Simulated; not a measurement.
# Cr4Sn8, a composed functional: a self-consistent calculation at fixed positions

Program: an electronic-structure code (development build), plane waves with its own PAW datasets. The cell is a crystal's, with a point defect. It was generated, and needn't be a real material.

## Input

Lengths are in Å, energies in eV and positions fractional. Keys for the starting density, mixing and convergence are left out.

```yaml
crystal:
  lattice:
    - [-0.058024, 5.481602, -0.033191]
    - [0.002218, -2.797159, 9.336357]
    - [4.781673, 2.690243, -0.030345]
  atoms:
    - { symbol: Cr, position: [0.871433, 0.741663, 0.002394] }
    - { symbol: Cr, position: [0.133027, 0.268078, 0.030674] }
    - { symbol: Cr, position: [0.369702, 0.739249, 0.493042] }
    - { symbol: Sn, position: [0.16209, 0.274161, 0.51556] }
    - { symbol: Sn, position: [0.515083, 0.154037, 0.027866] }
    - { symbol: Sn, position: [0.466731, 0.825745, 0.006139] }
    - { symbol: Sn, position: [0.675044, 0.312343, 0.471334] }
    - { symbol: Cr, position: [0.757506, 0.646058, 0.555722] }
    - { symbol: Sn, position: [0.801265, 0.991632, 0.303233] }
    - { symbol: Sn, position: [0.131955, 0.020336, 0.658838] }
    - { symbol: Sn, position: [0.38943, 0.46868, 0.133714] }
    - { symbol: Sn, position: [0.058098, 0.475304, 0.856804] }
kpoints:
  mp_grid: { grid: [4, 2, 4], shift: [0.5, 0.5, 0.5] }
magnetization:
  spin_polarized: false
scf:
  occupations: { method: fermi_dirac }
  lower_state_search: "off"
hamiltonian:
  pseudopotentials: { kind: paw }
  xc:
    exchange: { pbe: { weight: 1.0, kappa: 0.593, mu: 0.2513 } }
    correlation: lda
basis:
  ecutwfc: 420
```

## Result

- Free energy: -62427.0575 eV per cell, -5202.2548 eV per atom (its zero depends on the PAW datasets)
- Energy extrapolated to zero smearing: -62426.8162 eV per cell
- Valence electrons: 168
- k-points at the start of the run: 16
- Spin: not polarised

Electrons near each atom are the smooth valence density's integral over a sphere (radii in Å: Cr 1.40, Sn 1.40). The spheres may overlap, only waves up to 11 Å⁻¹ are summed, and the values aren't ionic charges.

| Atom | Electrons |
|---|---|
| Cr 1 | 13.25 |
| Cr 2 | 13.96 |
| Cr 3 | 13.19 |
| Sn 4 | 12.88 |
| Sn 5 | 12.41 |
| Sn 6 | 12.39 |
| Sn 7 | 12.51 |
| Cr 8 | 12.96 |
| Sn 9 | 12.35 |
| Sn 10 | 12.37 |
| Sn 11 | 12.63 |
| Sn 12 | 12.51 |

Long-wave Fourier components of the smooth valence density, as its integral over the cell times exp(-iG·r), in electrons:

| h k l | d, Å | Re | Im |
|---|---|---|---|
| 0 1 0 | 9.319 | -4.51 | -5.66 |
| 0 0 1 | 4.810 | 5.28 | -2.91 |
| 1 -1 0 | 4.662 | 16.5 | 13.9 |
| 0 2 0 | 4.660 | -24.3 | 4.12 |
| 1 0 0 | 4.645 | 0.42 | -6.48 |
| 1 -1 1 | 4.589 | 11.2 | 1.38 |
| 1 0 1 | 4.560 | 7.92 | 9.37 |
| 0 1 -1 | 4.285 | 4.30 | 3.49 |
| 0 1 1 | 4.264 | -5.91 | -5.17 |
| 1 -2 0 | 3.816 | -0.36 | 1.17 |
| 1 1 0 | 3.787 | -19.3 | -5.14 |
| 1 -2 1 | 3.782 | -2.97 | -4.07 |
| 1 1 1 | 3.734 | -8.61 | 9.79 |
| 0 2 -1 | 3.357 | -4.32 | 4.70 |

This state isn't known to be the ground state.
